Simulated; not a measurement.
# Rh2Se4, r2SCAN: a self-consistent calculation at fixed positions

Program: an electronic-structure code (development build), plane waves with its own PAW datasets. The cell is a known structure type with other elements put in, at an estimated volume. It was generated, and needn't be a real material.

## Input

Lengths are in Å, energies in eV and positions fractional. Keys for the starting density, mixing and convergence are left out.

```yaml
crystal:
  lattice:
    - [-3.169652, 3.169652, 2.714416]
    - [3.169652, -3.169652, 2.714416]
    - [3.169652, 3.169652, -2.714416]
  atoms:
    - { symbol: Rh, position: [0.25, 0.25, 0.0] }
    - { symbol: Rh, position: [0.75, 0.75, 0.0] }
    - { symbol: Se, position: [0.6656, 0.1656, 0.8312] }
    - { symbol: Se, position: [0.1656, 0.3344, 0.5] }
    - { symbol: Se, position: [0.3344, 0.8344, 0.1688] }
    - { symbol: Se, position: [0.8344, 0.6656, 0.5] }
kpoints:
  mp_grid: { grid: [5, 5, 4], shift: [0.0, 0.0, 0.5] }
magnetization:
  spin_polarized: false
scf:
  occupations: { method: fermi_dirac, width: 0.0381 }
  lower_state_search: "off"
hamiltonian:
  pseudopotentials: { kind: paw }
  xc: r2scan
basis:
  ecutwfc: 500
```

## Result

- Free energy: -34741.7839 eV per cell, -5790.2973 eV per atom (its zero depends on the PAW datasets)
- Energy extrapolated to zero smearing: -34741.7719 eV per cell
- Valence electrons: 98
- k-points at the start of the run: 30
- Spin: not polarised

Electrons near each atom are the smooth valence density's integral over a sphere (radii in Å: Rh 1.40, Se 1.40). The spheres may overlap, only waves up to 11 Å⁻¹ are summed, and the values aren't ionic charges.

| Atom | Electrons |
|---|---|
| Rh 1 | 16.19 |
| Rh 2 | 16.19 |
| Se 3 | 14.85 |
| Se 4 | 14.85 |
| Se 5 | 14.85 |
| Se 6 | 14.85 |

Long-wave Fourier components of the smooth valence density, as its integral over the cell times exp(-iG·r), in electrons:

| h k l | d, Å | Re | Im |
|---|---|---|---|
| 0 0 1 | 4.483 | 13.7 | 0.00 |
| 1 -1 0 | 4.483 | 13.7 | 0.00 |
| 1 -1 1 | 3.170 | 0.54 | 0.00 |
| 1 -1 -1 | 3.170 | 0.54 | 0.00 |
| 1 1 -1 | 2.714 | 20.8 | 0.00 |
| 0 1 1 | 2.513 | 28.7 | 0.00 |
| 0 1 -2 | 2.513 | -28.7 | 0.00 |
| 1 0 1 | 2.513 | -28.7 | 0.00 |
| 1 0 -2 | 2.513 | 28.7 | 0.00 |
| 1 -2 0 | 2.513 | -28.7 | 0.00 |
| 1 -2 1 | 2.513 | 28.7 | 0.00 |
| 2 -1 0 | 2.513 | 28.7 | 0.00 |
| 2 -1 -1 | 2.513 | -28.7 | 0.00 |
| 0 2 -1 | 2.322 | -25.6 | 0.00 |

This state isn't known to be the ground state.
